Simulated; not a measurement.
# SiF6N2, PBE: a self-consistent calculation at fixed positions

Program: an electronic-structure code (development build), plane waves with its own PAW datasets. The cell is strained, with displaced atoms. It was generated, and needn't be a real material.

## Input

Lengths are in Å, energies in eV and positions fractional. Keys for the starting density, mixing and convergence are left out.

```yaml
crystal:
  lattice:
    - [6.080067, -0.022681, 0.038851]
    - [-3.059675, 4.965438, -0.004822]
    - [0.032173, 0.013964, 4.643863]
  atoms:
    - { symbol: Si, position: [0.009782, 0.011194, 0.018595] }
    - { symbol: F, position: [0.104837, 0.884997, 0.245727] }
    - { symbol: F, position: [0.127866, 0.281282, 0.2238] }
    - { symbol: F, position: [0.713372, 0.873868, 0.219242] }
    - { symbol: F, position: [0.869611, 0.137069, 0.778956] }
    - { symbol: F, position: [0.285121, 0.14785, 0.857938] }
    - { symbol: F, position: [0.863113, 0.71571, 0.855396] }
    - { symbol: "N", position: [0.350975, 0.699671, 0.221469] }
    - { symbol: "N", position: [0.695686, 0.348577, 0.773864] }
kpoints:
  mp_grid: { grid: [4, 4, 4], shift: [0.0, 0.0, 0.5] }
magnetization:
  spin_polarized: false
scf:
  occupations: { method: fermi_dirac }
  lower_state_search: "off"
hamiltonian:
  pseudopotentials: { kind: paw }
  xc: pbe
basis:
  ecutwfc: 420
```

## Result

- Free energy: -6240.5129 eV per cell, -693.3903 eV per atom (its zero depends on the PAW datasets)
- Energy extrapolated to zero smearing: -6240.3429 eV per cell
- Valence electrons: 56
- k-points at the start of the run: 32
- Spin: not polarised

Electrons near each atom are the smooth valence density's integral over a sphere (radii in Å: Si 1.40, F 0.96, N 1.02). The spheres may overlap, only waves up to 11 Å⁻¹ are summed, and the values aren't ionic charges.

| Atom | Electrons |
|---|---|
| Si 1 | 8.70 |
| F 2 | 6.82 |
| F 3 | 6.74 |
| F 4 | 6.66 |
| F 5 | 6.66 |
| F 6 | 6.80 |
| F 7 | 6.75 |
| N 8 | 3.94 |
| N 9 | 3.94 |

Long-wave Fourier components of the smooth valence density, as its integral over the cell times exp(-iG·r), in electrons:

| h k l | d, Å | Re | Im |
|---|---|---|---|
| 1 -1 0 | 5.200 | 13.2 | 0.72 |
| 1 0 0 | 5.164 | 13.7 | 1.28 |
| 0 1 0 | 4.954 | 13.2 | -0.87 |
| 0 0 1 | 4.644 | 14.6 | -2.89 |
| 1 0 1 | 3.478 | -7.64 | -0.68 |
| 1 -1 1 | 3.478 | 16.6 | -5.38 |
| 1 -1 -1 | 3.449 | -4.39 | -0.50 |
| 1 0 -1 | 3.428 | 14.4 | 0.81 |
| 0 1 1 | 3.398 | 14.9 | -3.01 |
| 0 1 -1 | 3.378 | -7.86 | 2.53 |
| 2 -1 0 | 3.040 | 0.99 | -2.88 |
| 1 -2 0 | 2.912 | 0.34 | 0.76 |
| 1 1 0 | 2.893 | -1.41 | -1.56 |
| 2 -2 0 | 2.600 | -16.8 | -3.59 |

This state isn't known to be the ground state.
